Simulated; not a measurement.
# LuSn3, a composed functional: a self-consistent calculation at fixed positions

Program: an electronic-structure code (development build), plane waves with its own PAW datasets. The cell is a known structure type with other elements put in, at an estimated volume, with no exact symmetry. It was generated, and needn't be a real material.

## Input

Lengths are in Å, energies in eV and positions fractional. Keys for the starting density, mixing and convergence are left out.

```yaml
crystal:
  lattice:
    - [4.6043899, -0.0075207, 0.01088546]
    - [-0.0075207, 4.60574536, -0.00107183]
    - [0.01088546, -0.00107183, 4.6218148]
  atoms:
    - { symbol: Lu, position: [0.993416, 0.998415, 0.047522] }
    - { symbol: Sn, position: [0.026619, 0.493425, 0.488994] }
    - { symbol: Sn, position: [0.526822, 0.008498, 0.506092] }
    - { symbol: Sn, position: [0.478449, 0.529104, 0.03531] }
kpoints:
  mp_grid: { grid: [4, 4, 4], shift: [0.5, 0.5, 0.0] }
magnetization:
  spin_polarized: false
scf:
  occupations: { method: fermi_dirac }
  lower_state_search: "off"
hamiltonian:
  pseudopotentials: { kind: paw }
  xc: { exchange: rpbe, correlation: pbe }
basis:
  ecutwfc: 420
```

## Result

- Free energy: -32843.7842 eV per cell, -8210.9461 eV per atom (its zero depends on the PAW datasets)
- Energy extrapolated to zero smearing: -32843.7512 eV per cell
- Valence electrons: 67
- k-points at the start of the run: 32
- Spin: not polarised

Electrons near each atom are the smooth valence density's integral over a sphere (radii in Å: Lu 1.40, Sn 1.40). The spheres may overlap, only waves up to 11 Å⁻¹ are summed, and the values aren't ionic charges.

| Atom | Electrons |
|---|---|
| Lu 1 | 22.87 |
| Sn 2 | 12.30 |
| Sn 3 | 12.28 |
| Sn 4 | 12.29 |

Long-wave Fourier components of the smooth valence density, as the integral over the cell of the density times exp(-iG·r), in electrons:

| h k l | d, Å | Re | Im |
|---|---|---|---|
| 0 0 1 | 4.622 | 8.80 | -8.84 |
| 0 1 0 | 4.606 | 10.1 | 1.16 |
| 1 0 0 | 4.604 | 10.0 | -0.57 |
| 1 0 1 | 3.270 | 8.47 | -4.79 |
| 0 1 -1 | 3.263 | 8.32 | 5.05 |
| 0 1 1 | 3.262 | 9.10 | 0.06 |
| 1 -1 0 | 3.262 | 8.97 | 6.09 |
| 1 0 -1 | 3.254 | 8.82 | 3.88 |
| 1 1 0 | 3.251 | 9.41 | 3.53 |
| 1 -1 1 | 2.669 | 37.1 | -5.65 |
| 1 1 1 | 2.663 | 36.7 | -8.13 |
| 1 -1 -1 | 2.660 | 35.5 | 6.35 |
| 1 1 -1 | 2.655 | 36.3 | 3.99 |
| 0 0 2 | 2.311 | 29.8 | -10.3 |

This state isn't known to be the ground state.
